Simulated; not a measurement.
# WC, PBE with spin-orbit coupling: a self-consistent calculation at fixed positions

Program: an electronic-structure code (development build), plane waves with its own PAW datasets. The cell is a known structure type with other elements put in, at an estimated volume. It was generated, and needn't be a real material.

## Input

Lengths are in Å, energies in eV and positions fractional. Keys for the starting density, mixing and convergence are left out.

```yaml
crystal:
  lattice:
    - [0.0, 2.124076, 2.124076]
    - [2.124076, 0.0, 2.124076]
    - [2.124076, 2.124076, 0.0]
  atoms:
    - { symbol: W, position: [0.0, 0.0, 0.0], spin: 1, spin_axis: [0.70711, 0.70711, 0.0] }
    - { symbol: C, position: [0.5, 0.5, 0.5] }
kpoints:
  mp_grid: { grid: [7, 7, 7], shift: [0.0, 0.0, 0.0] }
magnetization:
  noncollinear: true
  spin_orbit: true
scf:
  occupations: { method: cold, width: 0.0823 }
hamiltonian:
  pseudopotentials: { kind: paw_fr }
  xc: pbe
basis:
  ecutwfc: 420
```

## Result

- Free energy: -10659.5722 eV per cell, -5329.7861 eV per atom (its zero depends on the PAW datasets)
- Energy extrapolated to zero smearing: -10659.5728 eV per cell
- Valence electrons: 18
- k-points at the start of the run: 64
- Spin: spinor wavefunctions, with every site's spin moment under 0.01 μB

Electrons near each atom are the smooth valence density's integral over a sphere (radii in Å: W 1.40, C 1.06). The spheres may overlap, only waves up to 11 Å⁻¹ are summed, and the values aren't ionic charges.

| Atom | Electrons |
|---|---|
| W 1 | 13.23 |
| C 2 | 4.36 |

Long-wave Fourier components of the smooth valence density, as its integral over the cell times exp(-iG·r), in electrons:

| h k l | d, Å | Re | Im |
|---|---|---|---|
| 0 0 1 | 2.453 | 3.74 | 0.00 |
| 0 1 0 | 2.453 | 3.74 | 0.00 |
| 1 0 0 | 2.453 | 3.74 | 0.00 |
| 1 1 1 | 2.453 | 3.74 | 0.00 |
| 0 1 1 | 2.124 | 5.83 | 0.00 |
| 1 0 1 | 2.124 | 5.83 | 0.00 |
| 1 1 0 | 2.124 | 5.83 | 0.00 |
| 0 1 -1 | 1.502 | 2.30 | 0.00 |
| 1 0 -1 | 1.502 | 2.30 | 0.00 |
| 1 1 2 | 1.502 | 2.30 | 0.00 |
| 1 2 1 | 1.502 | 2.30 | 0.00 |
| 1 -1 0 | 1.502 | 2.30 | 0.00 |
| 2 1 1 | 1.502 | 2.30 | 0.00 |
| 0 1 2 | 1.281 | 0.74 | 0.00 |

This state isn't known to be the ground state.
